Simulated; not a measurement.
# Pt3Dy3In3, a composed functional: a self-consistent calculation at fixed positions

Program: an electronic-structure code (development build), plane waves with its own PAW datasets. The cell is a known structure type with other elements put in, at an estimated volume. It was generated, and needn't be a real material.

## Input

Lengths are in Å, energies in eV and positions fractional. Keys for the starting density, mixing and convergence are left out.

```yaml
crystal:
  lattice:
    - [7.64169, 0.0, 0.0]
    - [-3.820845, 6.617902, 0.0]
    - [0.0, 0.0, 3.826398]
  atoms:
    - { symbol: Pt, position: [0.3333, 0.6667, 0.0] }
    - { symbol: Pt, position: [0.6667, 0.3333, 0.0] }
    - { symbol: Dy, position: [0.585, 0.0, 0.5] }
    - { symbol: Dy, position: [0.415, 0.415, 0.5] }
    - { symbol: Dy, position: [0.0, 0.585, 0.5] }
    - { symbol: Pt, position: [0.0, 0.0, 0.5] }
    - { symbol: In, position: [0.245, 0.0, 0.0] }
    - { symbol: In, position: [0.755, 0.755, 0.0] }
    - { symbol: In, position: [0.0, 0.245, 0.0] }
kpoints:
  mp_grid: { grid: [3, 3, 5], shift: [0.0, 0.0, 0.5] }
magnetization:
  spin_polarized: false
scf:
  occupations: { method: fermi_dirac }
  lower_state_search: "off"
hamiltonian:
  pseudopotentials: { kind: paw }
  xc: { exchange: b88, correlation: lda }
basis:
  ecutwfc: 420
```

## Result

- Free energy: -87118.7342 eV per cell, -9679.8594 eV per atom (its zero depends on the PAW datasets)
- Energy extrapolated to zero smearing: -87117.7907 eV per cell
- Valence electrons: 153
- k-points at the start of the run: 12
- Spin: not polarised

Electrons near each atom are the smooth valence density's integral over a sphere (radii in Å: Pt 1.40, Dy 1.40, In 1.40). The spheres may overlap, only waves up to 11 Å⁻¹ are summed, and the values aren't ionic charges.

| Atom | Electrons |
|---|---|
| Pt 1 | 17.08 |
| Pt 2 | 17.08 |
| Dy 3 | 17.97 |
| Dy 4 | 17.97 |
| Dy 5 | 17.97 |
| Pt 6 | 17.27 |
| In 7 | 11.68 |
| In 8 | 11.68 |
| In 9 | 11.68 |

Long-wave Fourier components of the smooth valence density, as its integral over the cell times exp(-iG·r), in electrons:

| h k l | d, Å | Re | Im |
|---|---|---|---|
| 1 0 0 | 6.618 | -0.75 | 0.00 |
| 0 1 0 | 6.618 | -0.75 | 0.00 |
| 1 -1 0 | 6.618 | -0.77 | 0.00 |
| 0 0 1 | 3.826 | -3.60 | 0.00 |
| 1 1 0 | 3.821 | 12.7 | 10.2 |
| 2 -1 0 | 3.821 | 12.7 | -10.2 |
| 1 -2 0 | 3.821 | 12.7 | 10.2 |
| 0 1 1 | 3.313 | -5.37 | 0.00 |
| 0 1 -1 | 3.313 | -5.37 | 0.00 |
| 1 0 1 | 3.313 | -5.37 | 0.00 |
| 1 0 -1 | 3.313 | -5.37 | 0.00 |
| 1 -1 1 | 3.313 | -5.38 | 0.00 |
| 1 -1 -1 | 3.313 | -5.38 | 0.00 |
| 2 0 0 | 3.309 | 18.4 | 0.00 |

A later search on this cell and these settings reached a state 6.7 meV per atom lower, so the state above isn't the ground state.
